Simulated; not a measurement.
# CePt3, PBE: a self-consistent calculation at fixed positions

Program: an electronic-structure code (development build), plane waves with its own PAW datasets. The cell is strained, with displaced atoms. It was generated, and needn't be a real material.

## Input

Lengths are in Å, energies in eV and positions fractional. Keys for the starting density, mixing and convergence are left out.

```yaml
crystal:
  lattice:
    - [4.377058, 0.019323, 0.038784]
    - [0.019323, 4.132609, -0.078926]
    - [0.038784, -0.078926, 4.349496]
  atoms:
    - { symbol: Ce, position: [0.986492, 0.007066, 0.995657], spin: 1.0 }
    - { symbol: Pt, position: [0.00424, 0.520533, 0.500929] }
    - { symbol: Pt, position: [0.513137, 0.000277, 0.498795] }
    - { symbol: Pt, position: [0.506767, 0.483476, 0.975611] }
kpoints:
  mp_grid: { grid: [4, 4, 4], shift: [0.5, 0.5, 0.5] }
magnetization:
  spin_polarized: true
scf:
  occupations: { method: fermi_dirac }
hamiltonian:
  pseudopotentials: { kind: paw }
  xc: pbe
basis:
  ecutwfc: 420
```

## Result

- Free energy: -44148.2146 eV per cell, -11037.0537 eV per atom (its zero depends on the PAW datasets)
- Energy extrapolated to zero smearing: -44148.1320 eV per cell
- Valence electrons: 66
- k-points at the start of the run: 32
- Spin: collinear
- Total spin moment of the cell: about 0.4 μB

Electrons near each atom are the smooth valence density's integral over a sphere (radii in Å: Ce 1.40, Pt 1.40). The spheres may overlap, only waves up to 11 Å⁻¹ are summed, and the values aren't ionic charges. The spin moments are the program's own, from other spheres that don't overlap.

| Atom | Electrons | Spin moment, μB |
|---|---|---|
| Ce 1 | 9.42 | 0.38 |
| Pt 2 | 16.86 | -0.01 |
| Pt 3 | 16.85 | -0.01 |
| Pt 4 | 16.87 | -0.01 |

Long-wave Fourier components of the smooth valence density, as its integral over the cell times exp(-iG·r), in electrons:

| h k l | d, Å | Re | Im |
|---|---|---|---|
| 1 0 0 | 4.376 | -6.68 | 2.03 |
| 0 0 1 | 4.347 | -6.87 | 2.31 |
| 0 1 0 | 4.130 | -6.49 | 0.00 |
| 1 0 1 | 3.112 | -6.39 | -1.15 |
| 1 0 -1 | 3.057 | -6.21 | 1.65 |
| 0 1 -1 | 3.052 | -6.42 | -1.07 |
| 1 1 0 | 3.018 | -6.17 | 3.50 |
| 1 -1 0 | 2.990 | -6.37 | -1.23 |
| 0 1 1 | 2.940 | -6.02 | -4.29 |
| 1 -1 1 | 2.510 | 29.8 | 0.74 |
| 1 1 -1 | 2.497 | 29.5 | -2.91 |
| 1 1 1 | 2.462 | 28.8 | -0.02 |
| 1 -1 -1 | 2.419 | 27.9 | -2.06 |
| 2 0 0 | 2.188 | 24.1 | -1.89 |

This state isn't known to be the ground state. An open f shell has many self-consistent states, and a run often ends in a higher one.
